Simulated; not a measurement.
# O2Rb2Ga, r2SCAN: a self-consistent calculation at fixed positions

Program: an electronic-structure code (development build), plane waves with its own PAW datasets. The cell is a known structure type with other elements put in, then strained and with its atoms displaced. It was generated, and needn't be a real material.

## Input

Lengths are in Å, energies in eV and positions fractional. Keys for the starting density, mixing and convergence are left out.

```yaml
crystal:
  lattice:
    - [-0.142485, 3.88501, 0.029715]
    - [4.178568, -0.142485, 0.038224]
    - [1.952376, 1.820214, -6.7858]
  atoms:
    - { symbol: O, position: [0.126645, 0.114918, 0.714929] }
    - { symbol: O, position: [0.813521, 0.832565, 0.27435] }
    - { symbol: Rb, position: [0.351511, 0.338662, 0.323952] }
    - { symbol: Rb, position: [0.665235, 0.680745, 0.678433] }
    - { symbol: Ga, position: [0.001093, 0.041684, 0.993188] }
kpoints:
  mp_grid: { grid: [5, 5, 3], shift: [0.5, 0.0, 0.5] }
magnetization:
  spin_polarized: false
scf:
  occupations: { method: fermi_dirac }
  lower_state_search: "off"
hamiltonian:
  pseudopotentials: { kind: paw }
  xc: r2scan
basis:
  ecutwfc: 500
```

## Result

- Free energy: -11483.8787 eV per cell, -2296.7757 eV per atom (its zero depends on the PAW datasets)
- Energy extrapolated to zero smearing: -11483.8434 eV per cell
- Valence electrons: 43
- k-points at the start of the run: 38
- Spin: not polarised

Electrons near each atom are the smooth valence density's integral over a sphere (radii in Å: O 0.95, Rb 1.40, Ga 1.40). The spheres may overlap, only waves up to 11 Å⁻¹ are summed, and the values aren't ionic charges.

| Atom | Electrons |
|---|---|
| O 1 | 5.59 |
| O 2 | 5.57 |
| Rb 3 | 7.53 |
| Rb 4 | 7.52 |
| Ga 5 | 12.13 |

Long-wave Fourier components of the smooth valence density, as its integral over the cell times exp(-iG·r), in electrons:

| h k l | d, Å | Re | Im |
|---|---|---|---|
| 0 0 1 | 6.818 | 2.99 | 0.46 |
| 0 1 0 | 4.010 | 11.1 | -1.32 |
| 0 1 1 | 3.966 | 10.2 | -0.52 |
| 1 0 0 | 3.746 | 9.72 | 1.26 |
| 1 0 1 | 3.714 | 11.8 | 2.26 |
| 0 0 2 | 3.409 | -5.80 | 0.27 |
| 0 1 -1 | 3.103 | 9.28 | -4.33 |
| 0 1 2 | 3.043 | 9.49 | -4.12 |
| 1 0 -1 | 2.974 | 8.91 | -2.09 |
| 1 -1 0 | 2.946 | 25.7 | 2.54 |
| 1 0 2 | 2.927 | 9.85 | -1.69 |
| 1 1 1 | 2.744 | 23.5 | 0.36 |
| 1 -1 1 | 2.706 | 3.63 | 2.47 |
| 1 -1 -1 | 2.703 | 3.37 | 1.78 |

This state isn't known to be the ground state.
